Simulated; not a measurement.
# I6Ge2Cu2, PBEsol with spin-orbit coupling: a self-consistent calculation at fixed positions

Program: an electronic-structure code (development build), plane waves with its own PAW datasets. The cell is a known structure type with other elements put in, at an estimated volume. It was generated, and needn't be a real material.

## Input

Lengths are in Å, energies in eV and positions fractional. Keys for the starting density, mixing and convergence are left out.

```yaml
crystal:
  lattice:
    - [7.000333, 0.0, 0.0]
    - [0.0, 12.396424, 0.0]
    - [0.0, 0.0, 4.27312]
  atoms:
    - { symbol: I, position: [0.807, 0.153, 0.5] }
    - { symbol: I, position: [0.193, 0.653, 0.5] }
    - { symbol: I, position: [0.302, 0.0, 0.0] }
    - { symbol: I, position: [0.698, 0.5, 0.0] }
    - { symbol: Ge, position: [0.08, 0.0, 0.5] }
    - { symbol: Ge, position: [0.92, 0.5, 0.5] }
    - { symbol: Cu, position: [0.5, 0.25, 0.0] }
    - { symbol: Cu, position: [0.5, 0.75, 0.0] }
    - { symbol: I, position: [0.807, 0.847, 0.5] }
    - { symbol: I, position: [0.193, 0.347, 0.5] }
kpoints:
  mp_grid: { grid: [3, 2, 4], shift: [0.0, 0.0, 0.0] }
magnetization:
  noncollinear: true
  spin_orbit: true
scf:
  occupations: { method: gaussian, width: 0.1142 }
hamiltonian:
  pseudopotentials: { kind: paw_fr }
  xc: pbesol
basis:
  ecutwfc: 420
```

## Result

- Free energy: -66293.3210 eV per cell, -6629.3321 eV per atom (its zero depends on the PAW datasets)
- Energy extrapolated to zero smearing: -66293.3158 eV per cell
- Valence electrons: 168
- k-points at the start of the run: 12
- Spin: spinor wavefunctions, with every site's spin moment under 0.01 μB

Electrons near each atom are the smooth valence density's integral over a sphere (radii in Å: I 1.40, Ge 1.40, Cu 1.40). The spheres may overlap, only waves up to 11 Å⁻¹ are summed, and the values aren't ionic charges.

| Atom | Electrons |
|---|---|
| I 1 | 15.07 |
| I 2 | 15.07 |
| I 3 | 15.14 |
| I 4 | 15.14 |
| Ge 5 | 12.80 |
| Ge 6 | 12.80 |
| Cu 7 | 17.87 |
| Cu 8 | 17.87 |
| I 9 | 15.07 |
| I 10 | 15.07 |

Long-wave Fourier components of the smooth valence density, as its integral over the cell times exp(-iG·r), in electrons:

| h k l | d, Å | Re | Im |
|---|---|---|---|
| 1 0 0 | 7.000 | -1.82 | 0.00 |
| 0 2 0 | 6.198 | -1.30 | 0.00 |
| 1 1 0 | 6.096 | 0.00 | -8.00 |
| 1 -1 0 | 6.096 | 0.00 | -8.00 |
| 1 2 0 | 4.641 | 38.5 | 0.00 |
| 1 -2 0 | 4.641 | 38.5 | 0.00 |
| 0 0 1 | 4.273 | -15.5 | 0.00 |
| 1 0 1 | 3.647 | -73.7 | 0.00 |
| 1 0 -1 | 3.647 | -73.7 | 0.00 |
| 1 3 0 | 3.558 | 0.00 | -73.6 |
| 1 -3 0 | 3.558 | 0.00 | -73.6 |
| 0 2 1 | 3.518 | -13.3 | 0.00 |
| 0 2 -1 | 3.518 | -13.3 | 0.00 |
| 2 0 0 | 3.500 | -10.5 | 0.00 |

This state isn't known to be the ground state.
